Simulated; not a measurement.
# AsBO4, PBE with spin-orbit coupling: a self-consistent calculation at fixed positions

Program: an electronic-structure code (development build), plane waves with its own PAW datasets. The cell is strained, with displaced atoms. It was generated, and needn't be a real material.

## Input

Lengths are in Å, energies in eV and positions fractional. Keys for the starting density, mixing and convergence are left out.

```yaml
crystal:
  lattice:
    - [0.007636, 4.445407, -0.013773]
    - [4.43977, 0.007636, 0.005541]
    - [2.219479, 2.23702, -3.393782]
  atoms:
    - { symbol: As, position: [0.022286, 0.99956, 0.988534] }
    - { symbol: B, position: [0.751678, 0.237582, 0.475393] }
    - { symbol: O, position: [0.413316, 0.251276, 0.75274] }
    - { symbol: O, position: [0.651026, 0.153643, 0.32955] }
    - { symbol: O, position: [0.874214, 0.016861, 0.721969] }
    - { symbol: O, position: [0.024354, 0.565632, 0.284824] }
kpoints:
  mp_grid: { grid: [5, 5, 5], shift: [0.0, 0.0, 0.0] }
magnetization:
  noncollinear: true
  spin_orbit: true
scf:
  occupations: { method: fermi_dirac }
hamiltonian:
  pseudopotentials: { kind: paw_fr }
  xc: pbe
basis:
  ecutwfc: 420
```

## Result

- Free energy: -7278.0272 eV per cell, -1213.0045 eV per atom (its zero depends on the PAW datasets)
- Energy extrapolated to zero smearing: -7278.0272 eV per cell
- Valence electrons: 42
- k-points at the start of the run: 63
- Spin: spinor wavefunctions, with every site's spin moment under 0.01 μB

Electrons near each atom are the smooth valence density's integral over a sphere (radii in Å: As 1.40, B 1.15, O 0.95). The spheres may overlap, only waves up to 11 Å⁻¹ are summed, and the values aren't ionic charges.

| Atom | Electrons |
|---|---|
| As 1 | 16.56 |
| B 2 | 6.75 |
| O 3 | 6.09 |
| O 4 | 6.06 |
| O 5 | 6.01 |
| O 6 | 5.87 |

Long-wave Fourier components of the smooth valence density, as its integral over the cell times exp(-iG·r), in electrons:

| h k l | d, Å | Re | Im |
|---|---|---|---|
| 1 0 1 | 3.728 | 12.7 | -7.77 |
| 0 1 0 | 3.718 | 14.2 | -9.10 |
| 0 1 1 | 3.710 | 13.1 | 10.7 |
| 1 0 0 | 3.707 | 12.0 | 4.26 |
| 0 0 1 | 3.390 | 5.02 | 1.17 |
| 1 1 1 | 3.147 | 7.65 | -0.44 |
| 1 -1 0 | 3.136 | 4.93 | -2.92 |
| 1 1 2 | 2.309 | 7.07 | -9.86 |
| 1 -1 1 | 2.309 | 10.4 | 10.0 |
| 1 1 0 | 2.303 | 7.90 | 9.79 |
| 1 -1 -1 | 2.295 | 11.5 | -13.0 |
| 2 0 1 | 2.223 | -2.17 | -0.86 |
| 0 2 1 | 2.220 | 3.27 | 1.75 |
| 1 0 2 | 2.019 | 4.71 | -2.03 |

This state isn't known to be the ground state.
